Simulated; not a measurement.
# Zn13Fe, BLYP: a self-consistent calculation at fixed positions

Program: an electronic-structure code (development build), plane waves with its own PAW datasets. The cell matches entry 2010723 of the Crystallography Open Database, at 1.040 times its volume per atom.

## Input

Lengths are in Å, energies in eV and positions fractional. Keys for the starting density, mixing and convergence are left out.

```yaml
crystal:
  lattice:
    - [3.679321, 3.848508, 4.086185]
    - [3.679321, -3.848508, 4.086185]
    - [3.104952, 0.0, -4.086185]
  atoms:
    - { symbol: Zn, position: [0.0, 0.0, 0.0] }
    - { symbol: Fe, position: [0.0, 0.0, 0.5] }
    - { symbol: Zn, position: [0.61406, 0.61406, 0.93392] }
    - { symbol: Zn, position: [0.38594, 0.38594, 0.06608] }
    - { symbol: Zn, position: [0.22002, 0.22002, 0.37074] }
    - { symbol: Zn, position: [0.77998, 0.77998, 0.62926] }
    - { symbol: Zn, position: [0.37112, 0.78158, 0.3187] }
    - { symbol: Zn, position: [0.21842, 0.62888, 0.6813] }
    - { symbol: Zn, position: [0.62888, 0.21842, 0.6813] }
    - { symbol: Zn, position: [0.78158, 0.37112, 0.3187] }
    - { symbol: Zn, position: [0.3544, 0.9965, 0.8023] }
    - { symbol: Zn, position: [0.0035, 0.6456, 0.1977] }
    - { symbol: Zn, position: [0.6456, 0.0035, 0.1977] }
    - { symbol: Zn, position: [0.9965, 0.3544, 0.8023] }
kpoints:
  mp_grid: { grid: [3, 3, 4], shift: [0.5, 0.5, 0.0] }
magnetization:
  spin_polarized: false
scf:
  occupations: { method: gaussian, width: 0.1559 }
  lower_state_search: "off"
hamiltonian:
  pseudopotentials: { kind: paw }
  xc: blyp
basis:
  ecutwfc: 420
```

## Result

- Free energy: -47757.8196 eV per cell, -3411.2728 eV per atom (its zero depends on the PAW datasets)
- Energy extrapolated to zero smearing: -47757.8007 eV per cell
- Valence electrons: 172
- k-points at the start of the run: 14
- Spin: not polarised

Electrons near each atom are the smooth valence density's integral over a sphere (radii in Å: Zn 1.40, Fe 1.40). The spheres may overlap, only waves up to 11 Å⁻¹ are summed, and the values aren't ionic charges.

| Atom | Electrons |
|---|---|
| Zn 1 | 11.38 |
| Fe 2 | 15.83 |
| Zn 3 | 11.36 |
| Zn 4 | 11.36 |
| Zn 5 | 11.27 |
| Zn 6 | 11.27 |
| Zn 7 | 11.26 |
| Zn 8 | 11.26 |
| Zn 9 | 11.26 |
| Zn 10 | 11.26 |
| Zn 11 | 11.32 |
| Zn 12 | 11.32 |
| Zn 13 | 11.32 |
| Zn 14 | 11.32 |

Long-wave Fourier components of the smooth valence density, as its integral over the cell times exp(-iG·r), in electrons:

| h k l | d, Å | Re | Im |
|---|---|---|---|
| 0 1 0 | 6.269 | 11.1 | 0.00 |
| 1 0 0 | 6.269 | 11.1 | 0.00 |
| 1 1 0 | 5.402 | 7.40 | 0.00 |
| 0 0 1 | 5.042 | -3.01 | 0.00 |
| 0 1 -1 | 4.155 | -12.8 | 0.00 |
| 1 0 -1 | 4.155 | -12.8 | 0.00 |
| 1 1 -1 | 4.086 | -8.79 | 0.00 |
| 1 -1 0 | 3.849 | 4.56 | 0.00 |
| 0 1 1 | 3.736 | -12.9 | 0.00 |
| 1 0 1 | 3.736 | -12.9 | 0.00 |
| 1 1 1 | 3.384 | -2.01 | 0.00 |
| 1 2 0 | 3.262 | 4.83 | 0.00 |
| 2 1 0 | 3.262 | 4.83 | 0.00 |
| 0 2 0 | 3.134 | 2.84 | 0.00 |

This state isn't known to be the ground state.
